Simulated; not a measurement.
# Tl2Cl6NaW, HSE06: a self-consistent calculation at fixed positions

Program: an electronic-structure code (development build), plane waves with its own PAW datasets. The cell is a known structure type with other elements put in, at an estimated volume. It was generated, and needn't be a real material.

## Input

Lengths are in Å, energies in eV and positions fractional. Keys for the starting density, mixing and convergence are left out.

```yaml
crystal:
  lattice:
    - [0.0, 5.032756, 5.032756]
    - [5.032756, 0.0, 5.032756]
    - [5.032756, 5.032756, 0.0]
  atoms:
    - { symbol: Tl, position: [0.25, 0.25, 0.25] }
    - { symbol: Tl, position: [0.75, 0.75, 0.75] }
    - { symbol: Cl, position: [0.765, 0.235, 0.235] }
    - { symbol: Cl, position: [0.235, 0.765, 0.235] }
    - { symbol: Cl, position: [0.235, 0.765, 0.765] }
    - { symbol: Cl, position: [0.765, 0.235, 0.765] }
    - { symbol: Cl, position: [0.235, 0.235, 0.765] }
    - { symbol: Cl, position: [0.765, 0.765, 0.235] }
    - { symbol: Na, position: [0.5, 0.5, 0.5] }
    - { symbol: W, position: [0.0, 0.0, 0.0] }
kpoints:
  mp_grid: { grid: [2, 2, 2], shift: [0, 0, 0] }
magnetization:
  spin_polarized: false
scf:
  occupations: { method: fermi_dirac }
hamiltonian:
  pseudopotentials: { kind: paw }
  xc: hse06
basis:
  ecutwfc: 420
```

## Result

The hybrid ran on the mesh above. Its free energy and density were then corrected to a 3×3×3 mesh, by adding the change that a PBE run showed between the two meshes.

- Free energy: -41257.4590 eV per cell, -4125.7459 eV per atom (its zero depends on the PAW datasets)
- Valence electrons: 91
- k-points at the start of the run: 3
- Spin: not polarised

Electrons near each atom are the smooth valence density's integral over a sphere (radii in Å: Tl 1.40, Cl 1.28, Na 1.40, W 1.40). The spheres may overlap, only waves up to 11 Å⁻¹ are summed, and the values aren't ionic charges.

| Atom | Electrons |
|---|---|
| Tl 1 | 11.08 |
| Tl 2 | 11.08 |
| Cl 3 | 6.31 |
| Cl 4 | 6.31 |
| Cl 5 | 6.31 |
| Cl 6 | 6.31 |
| Cl 7 | 6.31 |
| Cl 8 | 6.31 |
| Na 9 | 8.34 |
| W 10 | 12.55 |

Long-wave Fourier components of the smooth valence density, as its integral over the cell times exp(-iG·r), in electrons:

| h k l | d, Å | Re | Im |
|---|---|---|---|
| 0 0 1 | 5.811 | 6.76 | 0.00 |
| 0 1 0 | 5.811 | 6.76 | 0.00 |
| 1 0 0 | 5.811 | 6.76 | 0.00 |
| 1 1 1 | 5.811 | 6.76 | 0.00 |
| 0 1 1 | 5.033 | 9.79 | 0.00 |
| 1 0 1 | 5.033 | 9.79 | 0.00 |
| 1 1 0 | 5.033 | 9.79 | 0.00 |
| 0 1 -1 | 3.559 | 23.4 | 0.00 |
| 1 0 -1 | 3.559 | 23.4 | 0.00 |
| 1 1 2 | 3.559 | 23.4 | 0.00 |
| 1 2 1 | 3.559 | 23.4 | 0.00 |
| 1 -1 0 | 3.559 | 23.4 | 0.00 |
| 2 1 1 | 3.559 | 23.4 | 0.00 |
| 0 1 2 | 3.035 | 0.05 | 0.00 |

This state isn't known to be the ground state.
